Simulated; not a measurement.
# Tl2Ni2O6, r2SCAN: a self-consistent calculation at fixed positions

Program: an electronic-structure code (development build), plane waves with its own PAW datasets. The cell is a known structure type with other elements put in, at an estimated volume. It was generated, and needn't be a real material.

## Input

Lengths are in Å, energies in eV and positions fractional. Keys for the starting density, mixing and convergence are left out.

```yaml
crystal:
  lattice:
    - [5.56999544, 0.0, 0.0]
    - [-2.78499772, 4.82375694, 0.0]
    - [0.0, -3.21583492, 4.61579653]
  atoms:
    - { symbol: Tl, position: [0.0, 0.0, 0.0] }
    - { symbol: Tl, position: [0.5, 0.0, 0.5] }
    - { symbol: Ni, position: [0.22021, 0.44042, 0.66063] }
    - { symbol: Ni, position: [0.72021, 0.44042, 0.16063] }
    - { symbol: O, position: [0.39873, 0.92176, 0.85549] }
    - { symbol: O, position: [0.93373, 0.33246, 0.85549] }
    - { symbol: O, position: [0.52303, 0.45676, 0.85549] }
    - { symbol: O, position: [0.43373, 0.45676, 0.35549] }
    - { symbol: O, position: [0.02303, 0.92176, 0.35549] }
    - { symbol: O, position: [0.89873, 0.33246, 0.35549] }
kpoints:
  mp_grid: { grid: [4, 5, 4], shift: [0.0, 0.0, 0.5] }
magnetization:
  spin_polarized: false
scf:
  occupations: { method: fermi_dirac }
  lower_state_search: "off"
hamiltonian:
  pseudopotentials: { kind: paw }
  xc: r2scan
basis:
  ecutwfc: 500
```

## Result

- Free energy: -38009.8601 eV per cell, -3800.9860 eV per atom (its zero depends on the PAW datasets)
- Energy extrapolated to zero smearing: -38009.7872 eV per cell
- Valence electrons: 98
- k-points at the start of the run: 40
- Spin: not polarised

Electrons near each atom are the smooth valence density's integral over a sphere (radii in Å: Tl 1.40, Ni 1.38, O 0.95). The spheres may overlap, only waves up to 11 Å⁻¹ are summed, and the values aren't ionic charges.

| Atom | Electrons |
|---|---|
| Tl 1 | 11.10 |
| Tl 2 | 11.10 |
| Ni 3 | 17.84 |
| Ni 4 | 17.84 |
| O 5 | 5.57 |
| O 6 | 5.57 |
| O 7 | 5.57 |
| O 8 | 5.57 |
| O 9 | 5.57 |
| O 10 | 5.57 |

Long-wave Fourier components of the smooth valence density, as its integral over the cell times exp(-iG·r), in electrons:

| h k l | d, Å | Re | Im |
|---|---|---|---|
| 0 1 0 | 3.958 | -16.3 | -17.7 |
| 1 0 -1 | 3.958 | -16.3 | 17.7 |
| 1 -1 1 | 3.958 | -16.3 | -17.7 |
| 0 1 -2 | 2.812 | 27.6 | -11.5 |
| 1 0 1 | 2.812 | 27.6 | 11.5 |
| 1 -1 -1 | 2.812 | 27.6 | -11.5 |
| 1 1 -1 | 2.785 | 29.1 | 0.00 |
| 1 -2 1 | 2.785 | 29.1 | 0.00 |
| 2 -1 0 | 2.785 | 29.1 | 0.00 |
| 1 1 0 | 2.385 | 8.50 | -6.59 |
| 1 1 -2 | 2.385 | -8.50 | -6.59 |
| 1 -2 0 | 2.385 | -8.50 | -6.59 |
| 1 -2 2 | 2.385 | 8.50 | -6.59 |
| 2 -1 1 | 2.385 | -8.50 | 6.59 |

This state isn't known to be the ground state.
